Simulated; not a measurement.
# O6La2MoF, a composed functional: a self-consistent calculation at fixed positions

Program: an electronic-structure code (development build), plane waves with its own PAW datasets. The cell is a crystal's, with a point defect. It was generated, and needn't be a real material.

## Input

Lengths are in Å, energies in eV and positions fractional. Keys for the starting density, mixing and convergence are left out.

```yaml
crystal:
  lattice:
    - [0.004441, 4.185869, 0.000891]
    - [4.183975, 0.004441, -0.001025]
    - [2.096213, 2.093413, -8.181607]
  atoms:
    - { symbol: O, position: [0.328553, 0.320072, 0.869624] }
    - { symbol: O, position: [0.707956, 0.209845, 0.114802] }
    - { symbol: O, position: [0.794976, 0.82938, 0.881697] }
    - { symbol: O, position: [0.211659, 0.67713, 0.130739] }
    - { symbol: O, position: [0.775096, 0.26038, 0.496091] }
    - { symbol: O, position: [0.253877, 0.761612, 0.508473] }
    - { symbol: La, position: [0.177252, 0.17551, 0.662291] }
    - { symbol: La, position: [0.832302, 0.78733, 0.344401] }
    - { symbol: Mo, position: [0.502785, 0.482178, 0.996395] }
    - { symbol: F, position: [0.578823, 0.642793, 0.703808] }
kpoints:
  mp_grid: { grid: [5, 5, 3], shift: [0.5, 0.5, 0.0] }
magnetization:
  spin_polarized: false
scf:
  occupations: { method: gaussian, width: 0.0523 }
  lower_state_search: "off"
hamiltonian:
  pseudopotentials: { kind: paw }
  xc: { exchange: r2scan, correlation: pbesol }
basis:
  ecutwfc: 500
```

## Result

- Free energy: -21762.6298 eV per cell, -2176.2630 eV per atom (its zero depends on the PAW datasets)
- Energy extrapolated to zero smearing: -21762.6174 eV per cell
- Valence electrons: 79
- k-points at the start of the run: 38
- Spin: not polarised

Electrons near each atom are the smooth valence density's integral over a sphere (radii in Å: O 0.95, La 1.40, Mo 1.40, F 0.96). The spheres may overlap, only waves up to 11 Å⁻¹ are summed, and the values aren't ionic charges.

| Atom | Electrons |
|---|---|
| O 1 | 5.87 |
| O 2 | 5.83 |
| O 3 | 5.76 |
| O 4 | 5.79 |
| O 5 | 5.70 |
| O 6 | 5.67 |
| La 7 | 8.23 |
| La 8 | 8.24 |
| Mo 9 | 14.42 |
| F 10 | 6.71 |

Long-wave Fourier components of the smooth valence density, as its integral over the cell times exp(-iG·r), in electrons:

| h k l | d, Å | Re | Im |
|---|---|---|---|
| 0 0 1 | 8.181 | 5.33 | 7.29 |
| 0 0 2 | 4.091 | 10.6 | -3.11 |
| 1 0 0 | 4.056 | -9.65 | 3.31 |
| 1 0 1 | 4.055 | -6.38 | -6.27 |
| 0 1 1 | 4.054 | -6.00 | -5.04 |
| 0 1 0 | 4.053 | -9.79 | 3.86 |
| 1 0 -1 | 3.321 | -14.8 | 6.13 |
| 0 1 2 | 3.321 | -10.8 | -2.85 |
| 1 0 2 | 3.320 | -12.4 | 1.79 |
| 0 1 -1 | 3.319 | -12.1 | -1.09 |
| 1 1 1 | 2.962 | 10.9 | 4.60 |
| 1 -1 0 | 2.956 | 10.9 | 1.87 |
| 1 1 2 | 2.785 | 7.56 | -9.59 |
| 1 1 0 | 2.785 | 13.0 | 5.13 |

This state isn't known to be the ground state.
